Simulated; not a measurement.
# Eu2Te4Mg4, r2SCAN +U: a self-consistent calculation at fixed positions

Program: an electronic-structure code (development build), plane waves with its own PAW datasets. The cell is disordered. It was generated, and needn't be a real material.

## Input

Lengths are in Å, energies in eV and positions fractional. Keys for the starting density, mixing and convergence are left out.

```yaml
crystal:
  lattice:
    - [5.067788, -4.176888, 1.818743]
    - [1.843148, 6.428912, 0.140285]
    - [-0.622298, -0.535476, 8.044213]
  atoms:
    - { symbol: Eu, position: [0.919475, 0.677699, 0.510387] }
    - { symbol: Eu, position: [0.821532, 0.626347, 0.997186] }
    - { symbol: Te, position: [0.410151, 0.404479, 0.787022] }
    - { symbol: Te, position: [0.968431, 0.154614, 0.117206] }
    - { symbol: Te, position: [0.397498, 0.34652, 0.413072] }
    - { symbol: Te, position: [0.33836, 0.931181, 0.720016] }
    - { symbol: Mg, position: [0.565755, 0.839872, 0.362874] }
    - { symbol: Mg, position: [0.275466, 0.625405, 0.115123] }
    - { symbol: Mg, position: [0.413944, 0.117089, 0.072269] }
    - { symbol: Mg, position: [0.792822, 0.063435, 0.79378] }
kpoints:
  mp_grid: { grid: [3, 3, 3], shift: [0.0, 0.0, 0.5] }
magnetization:
  spin_polarized: false
scf:
  occupations: { method: fermi_dirac }
hamiltonian:
  pseudopotentials: { kind: paw }
  xc: r2scan
  hubbard: { projectors: atomic, sites: [{ species: Eu, l: f, u_eff: 5.23 }] }
basis:
  ecutwfc: 500
```

## Result

- Free energy: -53231.1113 eV per cell, -5323.1111 eV per atom (its zero depends on the PAW datasets)
- Energy extrapolated to zero smearing: -53230.9280 eV per cell
- Valence electrons: 138
- k-points at the start of the run: 14
- Spin: not polarised

Electrons near each atom are the smooth valence density's integral over a sphere (radii in Å: Eu 1.40, Te 1.40, Mg 1.40). The spheres may overlap, only waves up to 11 Å⁻¹ are summed, and the values aren't ionic charges.

| Atom | Electrons |
|---|---|
| Eu 1 | 14.53 |
| Eu 2 | 14.53 |
| Te 3 | 14.08 |
| Te 4 | 14.10 |
| Te 5 | 14.05 |
| Te 6 | 14.09 |
| Mg 7 | 8.72 |
| Mg 8 | 8.80 |
| Mg 9 | 8.76 |
| Mg 10 | 8.72 |

Eigenvalues of the Hubbard occupation matrices (for one spin):

- Eu 1 4f: 0.00 0.00 0.00 0.22 1.00 1.00 1.00
- Eu 2 4f: 0.00 0.00 0.00 0.16 1.00 1.00 1.00

Long-wave Fourier components of the smooth valence density, as its integral over the cell times exp(-iG·r), in electrons:

| h k l | d, Å | Re | Im |
|---|---|---|---|
| 0 0 1 | 7.827 | 10.8 | 4.13 |
| 0 1 0 | 6.188 | -1.92 | 2.60 |
| 1 0 0 | 6.118 | -12.7 | -6.27 |
| 1 0 1 | 5.515 | 11.6 | -3.24 |
| 1 -1 0 | 5.504 | 15.6 | -10.4 |
| 1 -1 1 | 4.965 | 10.2 | 5.60 |
| 0 1 1 | 4.936 | 2.05 | -5.20 |
| 0 1 -1 | 4.777 | 5.61 | -14.7 |
| 1 0 -1 | 4.336 | 7.31 | 10.6 |
| 1 -1 -1 | 4.149 | -15.8 | 10.9 |
| 0 0 2 | 3.914 | 6.17 | -3.58 |
| 1 0 2 | 3.735 | 10.5 | -4.94 |
| 1 1 0 | 3.710 | -11.9 | 13.1 |
| 1 1 1 | 3.594 | 4.96 | -5.79 |

This state isn't known to be the ground state.
